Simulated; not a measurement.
# Sr2Rh6O8Mo4Te4Co4, r2SCAN: a self-consistent calculation at fixed positions

Program: an electronic-structure code (development build), plane waves with its own PAW datasets. The cell is a stack of two films. It was generated, and needn't be a real material.

## Input

Lengths are in Å, energies in eV and positions fractional. Keys for the starting density, mixing and convergence are left out.

```yaml
crystal:
  lattice:
    - [8.491884, 0.030981, -0.009766]
    - [-0.019717, -5.45454, 0.003151]
    - [-0.017727, -0.008987, 15.562471]
  atoms:
    - { symbol: Sr, position: [0.96545, 0.425833, 0.106563] }
    - { symbol: Sr, position: [0.491365, 0.946979, 0.097688] }
    - { symbol: Rh, position: [0.093268, 0.954622, 0.034484] }
    - { symbol: Rh, position: [0.607241, 0.468944, 0.169688] }
    - { symbol: Rh, position: [0.839758, 0.969148, 0.175787] }
    - { symbol: Rh, position: [0.3575, 0.431021, 0.025968] }
    - { symbol: Rh, position: [0.225767, 0.189992, 0.241871] }
    - { symbol: Rh, position: [0.234933, 0.675447, 0.236902] }
    - { symbol: O, position: [0.234444, 0.712941, 0.106336] }
    - { symbol: O, position: [0.493653, 0.185326, 0.239871] }
    - { symbol: O, position: [0.724332, 0.718351, 0.100351] }
    - { symbol: O, position: [0.98038, 0.19763, 0.240984] }
    - { symbol: O, position: [0.721297, 0.187235, 0.099681] }
    - { symbol: O, position: [0.982616, 0.694289, 0.243161] }
    - { symbol: O, position: [0.224776, 0.189693, 0.104224] }
    - { symbol: O, position: [0.490784, 0.692094, 0.229082] }
    - { symbol: Mo, position: [0.486314, 0.663296, 0.389646] }
    - { symbol: Mo, position: [0.496864, 0.664029, 0.723389] }
    - { symbol: Mo, position: [0.37943, 0.161308, 0.556698] }
    - { symbol: Mo, position: [0.397435, 0.154454, 0.884547] }
    - { symbol: Te, position: [0.961835, 0.678068, 0.392248] }
    - { symbol: Te, position: [0.943502, 0.651201, 0.723903] }
    - { symbol: Te, position: [0.929159, 0.170654, 0.556774] }
    - { symbol: Te, position: [0.933685, 0.166562, 0.88358] }
    - { symbol: Co, position: [0.198114, 0.165991, 0.397437] }
    - { symbol: Co, position: [0.211129, 0.169452, 0.718782] }
    - { symbol: Co, position: [0.671218, 0.657464, 0.556696] }
    - { symbol: Co, position: [0.677518, 0.663435, 0.882634] }
kpoints:
  mp_grid: { grid: [2, 4, 2], shift: [0.0, 0.0, 0.5] }
magnetization:
  spin_polarized: false
scf:
  occupations: { method: fermi_dirac, width: 0.021 }
  lower_state_search: "off"
hamiltonian:
  pseudopotentials: { kind: paw }
  xc: r2scan
basis:
  ecutwfc: 500
```

## Result

- Free energy: -118478.1377 eV per cell, -4231.3621 eV per atom (its zero depends on the PAW datasets)
- Energy extrapolated to zero smearing: -118478.0934 eV per cell
- Valence electrons: 358
- k-points at the start of the run: 8
- Spin: not polarised

Electrons near each atom are the smooth valence density's integral over a sphere (radii in Å: Sr 1.40, Rh 1.40, O 0.95, Mo 1.40, Te 1.40, Co 1.39). The spheres may overlap, only waves up to 11 Å⁻¹ are summed, and the values aren't ionic charges.

| Atom | Electrons |
|---|---|
| Sr 1 | 8.16 |
| Sr 2 | 8.23 |
| Rh 3 | 16.04 |
| Rh 4 | 16.55 |
| Rh 5 | 16.34 |
| Rh 6 | 15.96 |
| Rh 7 | 16.07 |
| Rh 8 | 16.08 |
| O 9 | 5.61 |
| O 10 | 5.48 |
| O 11 | 5.66 |
| O 12 | 5.57 |
| O 13 | 5.68 |
| O 14 | 5.53 |
| O 15 | 5.63 |
| O 16 | 5.66 |
| Mo 17 | 11.88 |
| Mo 18 | 11.89 |
| Mo 19 | 11.89 |
| Mo 20 | 11.98 |
| Te 21 | 13.75 |
| Te 22 | 13.78 |
| Te 23 | 13.78 |
| Te 24 | 13.86 |
| Co 25 | 15.98 |
| Co 26 | 15.85 |
| Co 27 | 15.83 |
| Co 28 | 15.79 |

Long-wave Fourier components of the smooth valence density, as its integral over the cell times exp(-iG·r), in electrons:

| h k l | d, Å | Re | Im |
|---|---|---|---|
| 0 0 1 | 15.562 | 33.6 | -55.0 |
| 1 0 0 | 8.492 | 6.70 | -26.4 |
| 0 0 2 | 7.781 | -24.5 | -42.1 |
| 1 0 -1 | 7.461 | 16.9 | 5.02 |
| 1 0 1 | 7.447 | -29.0 | -4.30 |
| 1 0 -2 | 5.743 | -17.2 | 8.96 |
| 1 0 2 | 5.730 | 4.03 | 19.7 |
| 0 1 0 | 5.454 | 1.01 | -4.04 |
| 0 0 3 | 5.188 | -33.0 | -0.14 |
| 0 1 1 | 5.149 | 10.8 | -6.22 |
| 0 1 -1 | 5.146 | 0.13 | -6.49 |
| 1 -1 0 | 4.604 | 92.7 | -9.55 |
| 1 1 0 | 4.574 | -20.2 | -46.5 |
| 0 1 2 | 4.469 | 6.16 | -15.2 |

This state isn't known to be the ground state.
